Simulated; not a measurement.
# Si2, r2SCAN: a self-consistent calculation at fixed positions

Program: an electronic-structure code (development build), plane waves with its own PAW datasets. The system is an isolated atom, molecule or cluster in a periodic box.

## Input

Lengths are in Å, energies in eV and positions fractional. Keys for the starting density, mixing and convergence are left out.

```yaml
crystal:
  lattice:
    - [10.081626, 0.0, 0.0]
    - [0.0, 10.081626, 0.0]
    - [0.0, 0.0, 10.081626]
  atoms:
    - { symbol: Si, position: [0.5, 0.5, 0.409069482], spin: 1.0 }
    - { symbol: Si, position: [0.5, 0.5, 0.590930518], spin: 1.0 }
kpoints:
  mp_grid: { grid: [1, 1, 1], shift: [0.0, 0.0, 0.0] }
magnetization:
  spin_polarized: true
scf:
  occupations: { method: gaussian, width: 0.0148 }
hamiltonian:
  pseudopotentials: { kind: paw }
  xc: r2scan
basis:
  ecutwfc: 500
```

## Result

- Free energy: -1270.8429 eV per cell, -635.4214 eV per atom (its zero depends on the PAW datasets)
- Energy extrapolated to zero smearing: -1270.8429 eV per cell
- Valence electrons: 8
- k-points at the start of the run: 1 (the crystal's symmetry wasn't imposed)
- Spin: collinear
- Total spin moment of the cell: about 2.0 μB

Electrons near each atom are the smooth valence density's integral over a sphere (radii in Å: Si 1.40). The spheres may overlap, only waves up to 11 Å⁻¹ are summed, and the values aren't ionic charges. The spin moments are the program's own, from other spheres that don't overlap.

| Atom | Electrons | Spin moment, μB |
|---|---|---|
| Si 1 | 3.35 | 0.18 |
| Si 2 | 3.35 | 0.18 |

Long-wave Fourier components of the smooth valence density, as its integral over the cell times exp(-iG·r), in electrons:

| h k l | d, Å | Re | Im |
|---|---|---|---|
| 0 0 1 | 10.082 | -6.01 | 0.00 |
| 0 1 0 | 10.082 | -7.10 | 0.00 |
| 1 0 0 | 10.082 | -7.10 | 0.00 |
| 0 1 1 | 7.129 | 5.34 | 0.00 |
| 0 1 -1 | 7.129 | 5.34 | 0.00 |
| 1 0 1 | 7.129 | 5.34 | 0.00 |
| 1 0 -1 | 7.129 | 5.34 | 0.00 |
| 1 1 0 | 7.129 | 6.19 | 0.00 |
| 1 -1 0 | 7.129 | 6.44 | 0.00 |
| 1 1 1 | 5.821 | -4.65 | 0.00 |
| 1 1 -1 | 5.821 | -4.65 | 0.00 |
| 1 -1 1 | 5.821 | -4.86 | 0.00 |
| 1 -1 -1 | 5.821 | -4.86 | 0.00 |
| 0 0 2 | 5.041 | 2.28 | 0.00 |

A later search on this cell and these settings reached a state 3.9 meV per atom lower, so the state above isn't the ground state.
